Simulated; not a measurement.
# Pb2O6Rb4, a composed functional: a self-consistent calculation at fixed positions

Program: an electronic-structure code (development build), plane waves with its own PAW datasets. The cell is strained, with displaced atoms. It was generated, and needn't be a real material.

## Input

Lengths are in Å, energies in eV and positions fractional. Keys for the starting density, mixing and convergence are left out.

```yaml
crystal:
  lattice:
    - [5.470484, 3.786205, 0.013062]
    - [5.458034, -3.768199, 0.004724]
    - [-0.009864, -0.006688, -6.072733]
  atoms:
    - { symbol: Pb, position: [0.093571, 0.923673, 0.749247] }
    - { symbol: Pb, position: [0.915575, 0.089998, 0.238076] }
    - { symbol: O, position: [0.110982, 0.126259, 0.00166] }
    - { symbol: O, position: [0.876165, 0.876113, 0.49049] }
    - { symbol: O, position: [0.864534, 0.875934, 0.000197] }
    - { symbol: O, position: [0.123946, 0.121348, 0.514426] }
    - { symbol: O, position: [0.388838, 0.606044, 0.782057] }
    - { symbol: O, position: [0.612896, 0.38863, 0.302589] }
    - { symbol: Rb, position: [0.487591, 0.199976, 0.771037] }
    - { symbol: Rb, position: [0.510292, 0.812301, 0.266177] }
    - { symbol: Rb, position: [0.799826, 0.530746, 0.75201] }
    - { symbol: Rb, position: [0.202167, 0.47939, 0.251266] }
kpoints:
  mp_grid: { grid: [3, 3, 3], shift: [0.0, 0.0, 0.0] }
magnetization:
  spin_polarized: false
scf:
  occupations: { method: fermi_dirac }
  lower_state_search: "off"
hamiltonian:
  pseudopotentials: { kind: paw }
  xc: { exchange: r2scan, correlation: pbe }
basis:
  ecutwfc: 500
```

## Result

- Free energy: -40359.4817 eV per cell, -3363.2901 eV per atom (its zero depends on the PAW datasets)
- Energy extrapolated to zero smearing: -40359.4812 eV per cell
- Valence electrons: 100
- k-points at the start of the run: 14
- Spin: not polarised

Electrons near each atom are the smooth valence density's integral over a sphere (radii in Å: Pb 1.40, O 0.95, Rb 1.40). The spheres may overlap, only waves up to 11 Å⁻¹ are summed, and the values aren't ionic charges.

| Atom | Electrons |
|---|---|
| Pb 1 | 12.21 |
| Pb 2 | 12.19 |
| O 3 | 5.75 |
| O 4 | 5.63 |
| O 5 | 5.64 |
| O 6 | 5.71 |
| O 7 | 5.52 |
| O 8 | 5.52 |
| Rb 9 | 7.50 |
| Rb 10 | 7.49 |
| Rb 11 | 7.50 |
| Rb 12 | 7.49 |

Long-wave Fourier components of the smooth valence density, as its integral over the cell times exp(-iG·r), in electrons:

| h k l | d, Å | Re | Im |
|---|---|---|---|
| 1 0 0 | 6.224 | 17.1 | 0.06 |
| 0 1 0 | 6.205 | 18.1 | -0.69 |
| 0 0 1 | 6.073 | 0.31 | 0.33 |
| 1 1 0 | 5.464 | 22.2 | -0.94 |
| 1 0 -1 | 4.354 | -6.43 | -0.62 |
| 0 1 -1 | 4.340 | 7.77 | 0.18 |
| 0 1 1 | 4.340 | -5.90 | -0.04 |
| 1 0 1 | 4.338 | 8.31 | -1.17 |
| 1 1 -1 | 4.069 | -1.24 | 1.05 |
| 1 1 1 | 4.055 | 0.89 | 1.25 |
| 1 -1 0 | 3.777 | 26.5 | 0.67 |
| 2 1 0 | 3.285 | 3.72 | -2.78 |
| 1 2 0 | 3.277 | 5.12 | -3.16 |
| 1 -1 -1 | 3.211 | -22.1 | 1.71 |

This state isn't known to be the ground state.
